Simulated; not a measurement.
# SnSe4Cu2Zn, PBEsol: a self-consistent calculation at fixed positions

Program: an electronic-structure code (development build), plane waves with its own PAW datasets. The cell is a slab in vacuum. It was generated, and needn't be a real material.

## Input

Lengths are in Å, energies in eV and positions fractional. Keys for the starting density, mixing and convergence are left out.

```yaml
crystal:
  lattice:
    - [6.819884, 0.0, 0.0]
    - [2.308193, -5.04656, 0.0]
    - [0.0, 0.0, 21.61621673]
  atoms:
    - { symbol: Sn, position: [0.180025, 0.363808, 0.49871604] }
    - { symbol: Se, position: [0.498021, 0.545612, 0.51571944] }
    - { symbol: Se, position: [0.930947, 0.81568, 0.46630515] }
    - { symbol: Se, position: [0.262857, 0.090159, 0.3932233] }
    - { symbol: Se, position: [0.133036, 0.144656, 0.57796152] }
    - { symbol: Cu, position: [0.833138, 0.129456, 0.55438904] }
    - { symbol: Cu, position: [0.571837, 0.699584, 0.43584849] }
    - { symbol: Zn, position: [0.401084, 0.803132, 0.6067767] }
kpoints:
  mp_grid: { grid: [3, 4, 1], shift: [0.0, 0.0, 0.0] }
magnetization:
  spin_polarized: false
scf:
  occupations: { method: fermi_dirac }
  lower_state_search: "off"
hamiltonian:
  pseudopotentials: { kind: paw }
  xc: pbesol
efield:
  axis: 3
  dipole_correction: true
basis:
  ecutwfc: 420
```

## Result

- Free energy: -44100.8640 eV per cell, -5512.6080 eV per atom (its zero depends on the PAW datasets)
- Energy extrapolated to zero smearing: -44100.8071 eV per cell
- Valence electrons: 128
- k-points at the start of the run: 7
- Spin: not polarised

Electrons near each atom are the smooth valence density's integral over a sphere (radii in Å: Sn 1.40, Se 1.40, Cu 1.40, Zn 1.40). The spheres may overlap, only waves up to 11 Å⁻¹ are summed, and the values aren't ionic charges.

| Atom | Electrons |
|---|---|
| Sn 1 | 12.49 |
| Se 2 | 15.30 |
| Se 3 | 14.94 |
| Se 4 | 14.82 |
| Se 5 | 15.72 |
| Cu 6 | 18.57 |
| Cu 7 | 18.55 |
| Zn 8 | 11.43 |

Long-wave Fourier components of the smooth valence density, as its integral over the cell times exp(-iG·r), in electrons:

| h k l | d, Å | Re | Im |
|---|---|---|---|
| 0 0 1 | 21.616 | -116 | 1.96 |
| 0 0 2 | 10.808 | 84.4 | -3.76 |
| 0 0 3 | 7.205 | -44.6 | 5.11 |
| 1 0 0 | 6.202 | -3.47 | -13.3 |
| 1 0 1 | 5.961 | 1.02 | 13.8 |
| 1 0 -1 | 5.961 | 2.93 | 4.25 |
| 0 0 4 | 5.404 | 9.18 | -5.62 |
| 1 0 2 | 5.379 | 2.51 | -7.86 |
| 1 0 -2 | 5.379 | 0.82 | 10.6 |
| 1 1 0 | 5.084 | 8.76 | -34.3 |
| 0 1 0 | 5.047 | 14.9 | 3.36 |
| 1 1 1 | 4.949 | -8.31 | 40.8 |
| 1 1 -1 | 4.949 | -10.5 | 13.5 |
| 0 1 1 | 4.914 | -3.17 | -0.94 |

This state isn't known to be the ground state.
